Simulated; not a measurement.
# Cm4As4, PBE: a self-consistent calculation at fixed positions

Program: an electronic-structure code (development build), plane waves with its own PAW datasets. The cell is strained, with displaced atoms. It was generated, and needn't be a real material.

## Input

Lengths are in Å, energies in eV and positions fractional. Keys for the starting density, mixing and convergence are left out.

```yaml
crystal:
  lattice:
    - [-2.849855, 2.924444, 5.763618]
    - [2.870339, -3.123395, 5.873336]
    - [2.79564, 2.959463, -0.044617]
  atoms:
    - { symbol: Cm, position: [0.239804, 0.23312, 0.983223] }
    - { symbol: Cm, position: [0.252251, 0.735829, 0.472509] }
    - { symbol: Cm, position: [0.753229, 0.221916, 0.505658] }
    - { symbol: Cm, position: [0.744602, 0.740833, 0.979372] }
    - { symbol: As, position: [0.997862, 0.006122, 0.009692] }
    - { symbol: As, position: [0.992406, 0.493121, 0.478539] }
    - { symbol: As, position: [0.506748, 0.001858, 0.510971] }
    - { symbol: As, position: [0.492238, 0.512559, 0.013587] }
kpoints:
  mp_grid: { grid: [3, 3, 5], shift: [0.0, 0.5, 0.0] }
magnetization:
  spin_polarized: false
scf:
  occupations: { method: fermi_dirac }
  lower_state_search: "off"
hamiltonian:
  pseudopotentials: { kind: paw }
  xc: pbe
basis:
  ecutwfc: 420
```

## Result

- Free energy: -84193.2735 eV per cell, -10524.1592 eV per atom (its zero depends on the PAW datasets)
- Energy extrapolated to zero smearing: -84191.9697 eV per cell
- Valence electrons: 132
- k-points at the start of the run: 23
- Spin: not polarised

Electrons near each atom are the smooth valence density's integral over a sphere (radii in Å: Cm 1.40, As 1.40). The spheres may overlap, only waves up to 11 Å⁻¹ are summed, and the values aren't ionic charges.

| Atom | Electrons |
|---|---|
| Cm 1 | 15.49 |
| Cm 2 | 15.50 |
| Cm 3 | 15.51 |
| Cm 4 | 15.47 |
| As 5 | 14.29 |
| As 6 | 14.21 |
| As 7 | 14.27 |
| As 8 | 14.24 |

Long-wave Fourier components of the smooth valence density, as its integral over the cell times exp(-iG·r), in electrons:

| h k l | d, Å | Re | Im |
|---|---|---|---|
| 0 1 0 | 6.845 | 2.15 | 0.04 |
| 1 0 0 | 6.681 | 0.58 | 0.78 |
| 1 1 0 | 5.816 | 0.12 | -1.69 |
| 1 -1 0 | 4.155 | 0.19 | 5.45 |
| 0 0 1 | 4.064 | 0.09 | -1.34 |
| 0 1 -1 | 3.587 | -2.55 | -1.75 |
| 1 2 0 | 3.549 | 0.41 | 2.92 |
| 1 0 1 | 3.524 | -2.21 | -3.52 |
| 2 1 0 | 3.480 | -1.96 | -3.25 |
| 0 2 0 | 3.422 | 1.38 | -11.2 |
| 1 0 -1 | 3.422 | 2.91 | 0.36 |
| 0 1 1 | 3.409 | 1.50 | 3.87 |
| 1 1 -1 | 3.364 | 0.87 | -0.61 |
| 2 0 0 | 3.341 | 0.68 | 0.12 |

This state isn't known to be the ground state.
